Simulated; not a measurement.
# Hf2O6NaNi, r2SCAN: a self-consistent calculation at fixed positions

Program: an electronic-structure code (development build), plane waves with its own PAW datasets. The cell is disordered. It was generated, and needn't be a real material.

## Input

Lengths are in Å, energies in eV and positions fractional. Keys for the starting density, mixing and convergence are left out.

```yaml
crystal:
  lattice:
    - [4.783312, 0.058135, 0.356872]
    - [0.303932, 4.541276, 0.111554]
    - [0.125615, -0.067184, 5.20668]
  atoms:
    - { symbol: Hf, position: [0.157879, 0.974879, 0.023298], spin: 0.0 }
    - { symbol: Hf, position: [0.819347, 0.007837, 0.530349], spin: 0.0 }
    - { symbol: O, position: [0.629946, 0.690211, 0.8394], spin: 0.0 }
    - { symbol: O, position: [0.640723, 0.566158, 0.453344], spin: 0.0 }
    - { symbol: O, position: [0.634069, 0.372612, 0.189447], spin: 0.0 }
    - { symbol: O, position: [0.418547, 0.254752, 0.4272], spin: 0.0 }
    - { symbol: O, position: [0.511151, 0.721152, 0.206777], spin: 0.0 }
    - { symbol: O, position: [0.379704, 0.48544, 0.027285], spin: 0.0 }
    - { symbol: Na, position: [0.101975, 0.482905, 0.71347], spin: 0.0 }
    - { symbol: Ni, position: [0.010491, 0.483309, 0.242039], spin: 2.0 }
kpoints:
  mp_grid: { grid: [4, 4, 4], shift: [0.0, 0.5, 0.5] }
magnetization:
  spin_polarized: true
scf:
  occupations: { method: fermi_dirac }
hamiltonian:
  pseudopotentials: { kind: paw }
  xc: r2scan
basis:
  ecutwfc: 500
```

## Result

- Free energy: -42185.4603 eV per cell, -4218.5460 eV per atom (its zero depends on the PAW datasets)
- Energy extrapolated to zero smearing: -42185.3805 eV per cell
- Valence electrons: 115
- k-points at the start of the run: 32
- Spin: collinear
- Total spin moment of the cell: about 1.6 μB

Electrons near each atom are the smooth valence density's integral over a sphere (radii in Å: Hf 1.40, O 0.95, Na 1.40, Ni 1.38). The spheres may overlap, only waves up to 11 Å⁻¹ are summed, and the values aren't ionic charges. The spin moments are the program's own, from other spheres that don't overlap.

| Atom | Electrons | Spin moment, μB |
|---|---|---|
| Hf 1 | 23.94 | -0.05 |
| Hf 2 | 23.91 | -0.05 |
| O 3 | 5.53 | 0.07 |
| O 4 | 5.67 | 0.09 |
| O 5 | 5.71 | 0.40 |
| O 6 | 5.60 | 0.14 |
| O 7 | 5.68 | 0.55 |
| O 8 | 5.73 | 0.25 |
| Na 9 | 8.79 | 0.00 |
| Ni 10 | 18.18 | 0.07 |

Long-wave Fourier components of the smooth valence density, as its integral over the cell times exp(-iG·r), in electrons:

| h k l | d, Å | Re | Im |
|---|---|---|---|
| 0 0 1 | 5.183 | 0.76 | -17.9 |
| 1 0 0 | 4.759 | 19.0 | 1.76 |
| 0 1 0 | 4.538 | 2.55 | 2.57 |
| 1 0 1 | 3.689 | -1.51 | -35.0 |
| 0 1 1 | 3.424 | -6.16 | 20.9 |
| 1 1 0 | 3.423 | 6.04 | -0.21 |
| 0 1 -1 | 3.405 | 2.17 | -4.29 |
| 1 0 -1 | 3.347 | 3.34 | -30.8 |
| 1 -1 0 | 3.161 | 10.4 | 5.77 |
| 1 1 1 | 2.959 | 0.10 | -25.9 |
| 1 -1 1 | 2.775 | -9.13 | -14.0 |
| 1 1 -1 | 2.764 | 16.0 | -28.6 |
| 1 -1 -1 | 2.628 | 10.5 | -30.5 |
| 0 0 2 | 2.592 | 12.6 | -11.4 |

This state isn't known to be the ground state.
